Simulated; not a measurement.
# Br2Li2O4H8Sr4Se4S12, PBE: a self-consistent calculation at fixed positions

Program: an electronic-structure code (development build), plane waves with its own PAW datasets. The cell is a stack of two films. It was generated, and needn't be a real material.

## Input

Lengths are in Å, energies in eV and positions fractional. Keys for the starting density, mixing and convergence are left out.

```yaml
crystal:
  lattice:
    - [6.508426, -0.030825, 0.00879]
    - [0.352419, 5.313683, -0.023298]
    - [0.027657, -0.091736, 20.354523]
  atoms:
    - { symbol: Br, position: [0.644309, 0.084503, 0.150197] }
    - { symbol: Br, position: [0.080582, 0.473968, 0.083168] }
    - { symbol: Li, position: [0.99716, 0.251477, 0.220573] }
    - { symbol: Li, position: [0.733241, 0.300764, 0.014173] }
    - { symbol: O, position: [0.543876, 0.63487, 0.039514] }
    - { symbol: O, position: [0.178579, 0.911051, 0.192978] }
    - { symbol: O, position: [0.843463, 0.594511, 0.247892] }
    - { symbol: O, position: [0.275941, 0.382056, 0.257782] }
    - { symbol: H, position: [0.622931, 0.701886, 0.080353] }
    - { symbol: H, position: [0.101338, 0.860304, 0.153259] }
    - { symbol: H, position: [0.806978, 0.748482, 0.218515] }
    - { symbol: H, position: [0.91172, 0.807586, 0.01526] }
    - { symbol: H, position: [0.352799, 0.197787, 0.014426] }
    - { symbol: H, position: [0.372869, 0.357178, 0.219949] }
    - { symbol: H, position: [0.400925, 0.647812, 0.056758] }
    - { symbol: H, position: [0.316062, 0.899436, 0.177309] }
    - { symbol: Sr, position: [0.262631, 0.689784, 0.492044] }
    - { symbol: Sr, position: [0.267366, 0.249008, 0.841359] }
    - { symbol: Sr, position: [0.767649, 0.178382, 0.351893] }
    - { symbol: Sr, position: [0.762812, 0.733223, 0.700086] }
    - { symbol: Se, position: [0.267837, 0.648087, 0.301764] }
    - { symbol: Se, position: [0.264124, 0.205915, 0.650262] }
    - { symbol: Se, position: [0.765395, 0.219468, 0.541379] }
    - { symbol: Se, position: [0.762249, 0.778864, 0.889815] }
    - { symbol: S, position: [0.26421, 0.839684, 0.634527] }
    - { symbol: S, position: [0.270821, 0.397629, 0.981429] }
    - { symbol: S, position: [0.768701, 0.585503, 0.558988] }
    - { symbol: S, position: [0.76507, 0.144568, 0.906656] }
    - { symbol: S, position: [0.502211, 0.687985, 0.363959] }
    - { symbol: S, position: [0.500745, 0.24241, 0.709761] }
    - { symbol: S, position: [0.003455, 0.185732, 0.481624] }
    - { symbol: S, position: [0.003573, 0.733771, 0.829357] }
    - { symbol: S, position: [0.527875, 0.178665, 0.48072] }
    - { symbol: S, position: [0.531598, 0.742277, 0.830418] }
    - { symbol: S, position: [0.032562, 0.686436, 0.361141] }
    - { symbol: S, position: [0.026275, 0.232924, 0.709722] }
kpoints:
  mp_grid: { grid: [3, 4, 1], shift: [0.0, 0.5, 0.0] }
magnetization:
  spin_polarized: false
scf:
  occupations: { method: fermi_dirac }
  lower_state_search: "off"
hamiltonian:
  pseudopotentials: { kind: paw }
  xc: pbe
basis:
  ecutwfc: 420
```

## Result

- Free energy: -55256.2476 eV per cell, -1534.8958 eV per atom (its zero depends on the PAW datasets)
- Energy extrapolated to zero smearing: -55256.1170 eV per cell
- Valence electrons: 228
- k-points at the start of the run: 6
- Spin: not polarised

Electrons near each atom are the smooth valence density's integral over a sphere (radii in Å: Br 1.40, Li 1.40, O 0.95, H 0.66, Sr 1.40, Se 1.40, S 1.32). The spheres may overlap, only waves up to 11 Å⁻¹ are summed, and the values aren't ionic charges.

| Atom | Electrons |
|---|---|
| Br 1 | 6.06 |
| Br 2 | 6.03 |
| Li 3 | 2.76 |
| Li 4 | 2.60 |
| O 5 | 5.90 |
| O 6 | 6.00 |
| O 7 | 5.70 |
| O 8 | 5.98 |
| H 9 | 0.87 |
| H 10 | 0.97 |
| H 11 | 0.90 |
| H 12 | 0.50 |
| H 13 | 0.76 |
| H 14 | 0.94 |
| H 15 | 1.00 |
| H 16 | 1.11 |
| Sr 17 | 7.99 |
| Sr 18 | 7.98 |
| Sr 19 | 7.95 |
| Sr 20 | 7.98 |
| Se 21 | 16.50 |
| Se 22 | 16.19 |
| Se 23 | 16.11 |
| Se 24 | 16.16 |
| S 25 | 5.66 |
| S 26 | 5.47 |
| S 27 | 5.64 |
| S 28 | 5.64 |
| S 29 | 5.62 |
| S 30 | 5.67 |
| S 31 | 5.71 |
| S 32 | 5.66 |
| S 33 | 5.64 |
| S 34 | 5.73 |
| S 35 | 5.71 |
| S 36 | 5.71 |

Long-wave Fourier components of the smooth valence density, as its integral over the cell times exp(-iG·r), in electrons:

| h k l | d, Å | Re | Im |
|---|---|---|---|
| 0 0 1 | 20.354 | -19.7 | 7.35 |
| 0 0 2 | 10.177 | -10.2 | 5.86 |
| 0 0 3 | 6.785 | 3.05 | 28.5 |
| 1 0 0 | 6.496 | 1.65 | -1.06 |
| 1 0 1 | 6.194 | -16.5 | 3.32 |
| 1 0 -1 | 6.183 | 11.0 | 11.0 |
| 1 0 2 | 5.484 | -18.5 | 25.4 |
| 1 0 -2 | 5.468 | 6.02 | 25.2 |
| 0 1 0 | 5.315 | -10.3 | -0.66 |
| 0 1 -1 | 5.154 | -19.1 | 1.74 |
| 0 1 1 | 5.131 | 10.9 | 37.1 |
| 0 0 4 | 5.088 | -3.74 | -10.2 |
| 0 1 -2 | 4.729 | 30.3 | -6.92 |
| 1 0 3 | 4.700 | -12.1 | -16.6 |

This state isn't known to be the ground state.
